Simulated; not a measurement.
# Cr2F6, r2SCAN: a self-consistent calculation at fixed positions

Program: an electronic-structure code (development build), plane waves with its own PAW datasets. The cell matches entry 2102657 of the Crystallography Open Database, at 1.039 times its volume per atom.

## Input

Lengths are in Å, energies in eV and positions fractional. Keys for the starting density, mixing and convergence are left out.

```yaml
crystal:
  lattice:
    - [2.36209976, 1.36375695, 4.45418304]
    - [-2.36209976, 1.36375695, 4.45418304]
    - [0.0, -2.72751389, 4.45418304]
  atoms:
    - { symbol: Cr, position: [0.0, 0.0, 0.0], spin: 3.0 }
    - { symbol: Cr, position: [0.5, 0.5, 0.5], spin: -3.0 }
    - { symbol: F, position: [0.908, 0.592, 0.25] }
    - { symbol: F, position: [0.25, 0.908, 0.592] }
    - { symbol: F, position: [0.592, 0.25, 0.908] }
    - { symbol: F, position: [0.092, 0.408, 0.75] }
    - { symbol: F, position: [0.75, 0.092, 0.408] }
    - { symbol: F, position: [0.408, 0.75, 0.092] }
kpoints:
  mp_grid: { grid: [5, 5, 5], shift: [0.5, 0.5, 0.5] }
magnetization:
  spin_polarized: true
scf:
  occupations: { method: fermi_dirac }
hamiltonian:
  pseudopotentials: { kind: paw }
  xc: r2scan
basis:
  ecutwfc: 500
```

## Result

- Free energy: -11631.2891 eV per cell, -1453.9111 eV per atom (its zero depends on the PAW datasets)
- Energy extrapolated to zero smearing: -11631.2891 eV per cell
- Valence electrons: 70
- k-points at the start of the run: 23
- Spin: collinear
- Total spin moment of the cell: about 0.0 μB

Electrons near each atom are the smooth valence density's integral over a sphere (radii in Å: Cr 1.40, F 0.96). The spheres may overlap, only waves up to 11 Å⁻¹ are summed, and the values aren't ionic charges. The spin moments are the program's own, from other spheres that don't overlap.

| Atom | Electrons | Spin moment, μB |
|---|---|---|
| Cr 1 | 14.18 | 2.38 |
| Cr 2 | 14.18 | -2.38 |
| F 3 | 6.79 | 0.00 |
| F 4 | 6.79 | 0.00 |
| F 5 | 6.79 | 0.00 |
| F 6 | 6.79 | 0.00 |
| F 7 | 6.79 | 0.00 |
| F 8 | 6.79 | 0.00 |

Long-wave Fourier components of the smooth valence density, as its integral over the cell times exp(-iG·r), in electrons:

| h k l | d, Å | Re | Im |
|---|---|---|---|
| 0 1 1 | 3.489 | 21.0 | 0.00 |
| 1 0 1 | 3.489 | 21.0 | 0.00 |
| 1 1 0 | 3.489 | 21.0 | 0.00 |
| 2 1 1 | 2.588 | 15.7 | 0.00 |
| 1 1 2 | 2.588 | 15.7 | 0.00 |
| 1 2 1 | 2.588 | 15.7 | 0.00 |
| 0 1 -1 | 2.362 | 1.55 | 0.00 |
| 1 0 -1 | 2.362 | 1.55 | 0.00 |
| 1 -1 0 | 2.362 | 1.55 | 0.00 |
| 2 2 2 | 2.227 | -12.0 | 0.00 |
| 2 0 1 | 2.087 | 21.7 | 0.00 |
| 0 1 2 | 2.087 | 21.7 | 0.00 |
| 0 2 1 | 2.087 | -21.7 | 0.00 |
| 1 0 2 | 2.087 | -21.7 | 0.00 |

This state isn't known to be the ground state.
